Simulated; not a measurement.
# CrFe, PBE: a self-consistent calculation at fixed positions

Program: an electronic-structure code (development build), plane waves with its own PAW datasets. The cell is a known structure type with other elements put in, at an estimated volume, with no exact symmetry. It was generated, and needn't be a real material.

## Input

Lengths are in Å, energies in eV and positions fractional. Keys for the starting density, mixing and convergence are left out.

```yaml
crystal:
  lattice:
    - [2.92676439, 0.13157364, 0.0118674]
    - [0.03189941, 3.09214123, -0.00080462]
    - [0.06239206, 0.05046753, 2.87947824]
  atoms:
    - { symbol: Cr, position: [0.008789225, 0.998273683, 0.027555732], spin: 2.82, spin_axis: [0.0, 0.0, 1.0] }
    - { symbol: Fe, position: [0.527398473, 0.508939034, 0.486214014], spin: 3.77, spin_axis: [1.0, 0.0, 0.0] }
kpoints:
  mp_grid: { grid: [6, 6, 6], shift: [0.5, 0.5, 0.5] }
magnetization:
  noncollinear: true
  spin_orbit: false
scf:
  occupations: { method: fermi_dirac }
hamiltonian:
  pseudopotentials: { kind: paw }
  xc: pbe
basis:
  ecutwfc: 420
```

## Result

The moments were held by a constraint that the input above leaves out: spin_locking {"lock_directions": true}.

- Free energy: -7857.5980 eV per cell, -3928.7990 eV per atom (its zero depends on the PAW datasets)
- Energy extrapolated to zero smearing: -7857.5473 eV per cell
- Valence electrons: 30
- k-points at the start of the run: 108
- Spin: spinor wavefunctions
- Total spin moment of the cell: about (2.0, 0.0, 0.0) μB

Electrons near each atom are the smooth valence density's integral over a sphere (radii in Å: Cr 1.40, Fe 1.40). The spheres may overlap, only waves up to 11 Å⁻¹ are summed, and the values aren't ionic charges. The spin moments are the program's own, under a smooth weight round each atom that overlaps its neighbours', so an atom can show some of a neighbour's spin and they needn't add up to the total.

| Atom | Electrons | Spin moment (x, y, z), μB |
|---|---|---|
| Cr 1 | 13.50 | 0.01, 0.00, 0.02 |
| Fe 2 | 15.80 | 1.97, 0.00, 0.00 |

Long-wave Fourier components of the smooth valence density, as its integral over the cell times exp(-iG·r), in electrons:

| h k l | d, Å | Re | Im |
|---|---|---|---|
| 0 1 0 | 3.087 | -2.04 | 0.76 |
| 1 0 0 | 2.924 | -1.90 | 1.43 |
| 0 0 1 | 2.879 | -2.15 | -2.56 |
| 1 1 0 | 2.184 | 16.0 | -2.37 |
| 0 1 1 | 2.123 | 15.7 | -0.85 |
| 0 1 -1 | 2.089 | 15.3 | 0.01 |
| 1 0 1 | 2.078 | 15.2 | -2.28 |
| 1 -1 0 | 2.067 | 15.3 | -1.44 |
| 1 0 -1 | 2.026 | 14.7 | -1.38 |
| 1 1 1 | 1.766 | -1.73 | -0.19 |
| 1 1 -1 | 1.715 | -1.33 | 2.89 |
| 1 -1 1 | 1.685 | -1.75 | -1.04 |
| 1 -1 -1 | 1.673 | -1.49 | 1.93 |
| 0 2 0 | 1.544 | 10.8 | -0.59 |
